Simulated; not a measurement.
# Cs2Ag2Rb2Cl2, PBE: a self-consistent calculation at fixed positions

Program: an electronic-structure code (development build), plane waves with its own PAW datasets. The cell is a known structure type with other elements put in, at an estimated volume. It was generated, and needn't be a real material.

## Input

Lengths are in Å, energies in eV and positions fractional. Keys for the starting density, mixing and convergence are left out.

```yaml
crystal:
  lattice:
    - [4.885911, 0.0, 0.0]
    - [2.442955, -7.919428, 0.0]
    - [0.0, 0.0, -7.724916]
  atoms:
    - { symbol: Cs, position: [0.39647, 0.20706, 0.25] }
    - { symbol: Cs, position: [0.60353, 0.79294, 0.75] }
    - { symbol: Ag, position: [0.29755, 0.4049, 0.75] }
    - { symbol: Ag, position: [0.70245, 0.5951, 0.25] }
    - { symbol: Rb, position: [0.88317, 0.23366, 0.75] }
    - { symbol: Rb, position: [0.11683, 0.76634, 0.25] }
    - { symbol: Cl, position: [0.0, 0.0, 0.5] }
    - { symbol: Cl, position: [0.0, 0.0, 0.0] }
kpoints:
  mp_grid: { grid: [4, 3, 3], shift: [0.0, 0.5, 0.5] }
magnetization:
  spin_polarized: false
scf:
  occupations: { method: cold, width: 0.0294 }
  lower_state_search: "off"
hamiltonian:
  pseudopotentials: { kind: paw }
  xc: pbe
basis:
  ecutwfc: 420
```

## Result

- Free energy: -35220.3232 eV per cell, -4402.5404 eV per atom (its zero depends on the PAW datasets)
- Energy extrapolated to zero smearing: -35220.3232 eV per cell
- Valence electrons: 88
- k-points at the start of the run: 14
- Spin: not polarised

Electrons near each atom are the smooth valence density's integral over a sphere (radii in Å: Cs 1.40, Ag 1.40, Rb 1.40, Cl 1.28). The spheres may overlap, only waves up to 11 Å⁻¹ are summed, and the values aren't ionic charges.

| Atom | Electrons |
|---|---|
| Cs 1 | 6.69 |
| Cs 2 | 6.69 |
| Ag 3 | 18.05 |
| Ag 4 | 18.05 |
| Rb 5 | 7.65 |
| Rb 6 | 7.65 |
| Cl 7 | 6.31 |
| Cl 8 | 6.31 |

Long-wave Fourier components of the smooth valence density, as its integral over the cell times exp(-iG·r), in electrons:

| h k l | d, Å | Re | Im |
|---|---|---|---|
| 0 1 0 | 7.919 | -11.2 | 0.00 |
| 0 1 1 | 5.530 | 20.6 | 0.00 |
| 0 1 -1 | 5.530 | -20.6 | 0.00 |
| 1 0 0 | 4.669 | 2.11 | 0.00 |
| 1 1 0 | 4.669 | 2.11 | 0.00 |
| 1 0 1 | 3.996 | 15.6 | 0.00 |
| 1 0 -1 | 3.996 | -15.6 | 0.00 |
| 1 1 1 | 3.996 | -15.6 | 0.00 |
| 1 1 -1 | 3.996 | 15.6 | 0.00 |
| 0 2 0 | 3.960 | 1.97 | 0.00 |
| 0 0 2 | 3.862 | -39.9 | 0.00 |
| 1 2 0 | 3.586 | 28.2 | 0.00 |
| 1 -1 0 | 3.586 | 28.2 | 0.00 |
| 0 2 1 | 3.524 | -28.3 | 0.00 |

This state isn't known to be the ground state.
